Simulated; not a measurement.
# BiCl3V, r2SCAN: a self-consistent calculation at fixed positions

Program: an electronic-structure code (development build), plane waves with its own PAW datasets. The cell is a known structure type with other elements put in, at an estimated volume. It was generated, and needn't be a real material.

## Input

Lengths are in Å, energies in eV and positions fractional. Keys for the starting density, mixing and convergence are left out.

```yaml
crystal:
  lattice:
    - [4.670613, 0.0, 0.0]
    - [0.0, 4.670613, 0.0]
    - [0.0, 0.0, 4.670613]
  atoms:
    - { symbol: Bi, position: [0.0, 0.0, 0.0] }
    - { symbol: Cl, position: [0.5, 0.5, 0.0] }
    - { symbol: Cl, position: [0.0, 0.5, 0.5] }
    - { symbol: Cl, position: [0.5, 0.0, 0.5] }
    - { symbol: V, position: [0.5, 0.5, 0.5] }
kpoints:
  mp_grid: { grid: [4, 4, 4], shift: [0.0, 0.0, 0.0] }
magnetization:
  spin_polarized: false
scf:
  occupations: { method: fermi_dirac }
  lower_state_search: "off"
hamiltonian:
  pseudopotentials: { kind: paw }
  xc: r2scan
basis:
  ecutwfc: 500
```

## Result

- Free energy: -18580.7186 eV per cell, -3716.1437 eV per atom (its zero depends on the PAW datasets)
- Energy extrapolated to zero smearing: -18580.6066 eV per cell
- Valence electrons: 49
- k-points at the start of the run: 10
- Spin: not polarised

Electrons near each atom are the smooth valence density's integral over a sphere (radii in Å: Bi 1.40, Cl 1.28, V 1.40). The spheres may overlap, only waves up to 11 Å⁻¹ are summed, and the values aren't ionic charges.

| Atom | Electrons |
|---|---|
| Bi 1 | 12.62 |
| Cl 2 | 6.34 |
| Cl 3 | 6.34 |
| Cl 4 | 6.34 |
| V 5 | 12.42 |

Long-wave Fourier components of the smooth valence density, as its integral over the cell times exp(-iG·r), in electrons:

| h k l | d, Å | Re | Im |
|---|---|---|---|
| 0 0 1 | 4.671 | -4.64 | 0.00 |
| 0 1 0 | 4.671 | -4.64 | 0.00 |
| 1 0 0 | 4.671 | -4.64 | 0.00 |
| 0 1 1 | 3.303 | 13.5 | 0.00 |
| 0 1 -1 | 3.303 | 13.5 | 0.00 |
| 1 0 1 | 3.303 | 13.5 | 0.00 |
| 1 0 -1 | 3.303 | 13.5 | 0.00 |
| 1 1 0 | 3.303 | 13.5 | 0.00 |
| 1 -1 0 | 3.303 | 13.5 | 0.00 |
| 1 1 1 | 2.697 | 8.10 | 0.00 |
| 1 1 -1 | 2.697 | 8.10 | 0.00 |
| 1 -1 1 | 2.697 | 8.10 | 0.00 |
| 1 -1 -1 | 2.697 | 8.10 | 0.00 |
| 0 0 2 | 2.335 | 19.1 | 0.00 |

This state isn't known to be the ground state.
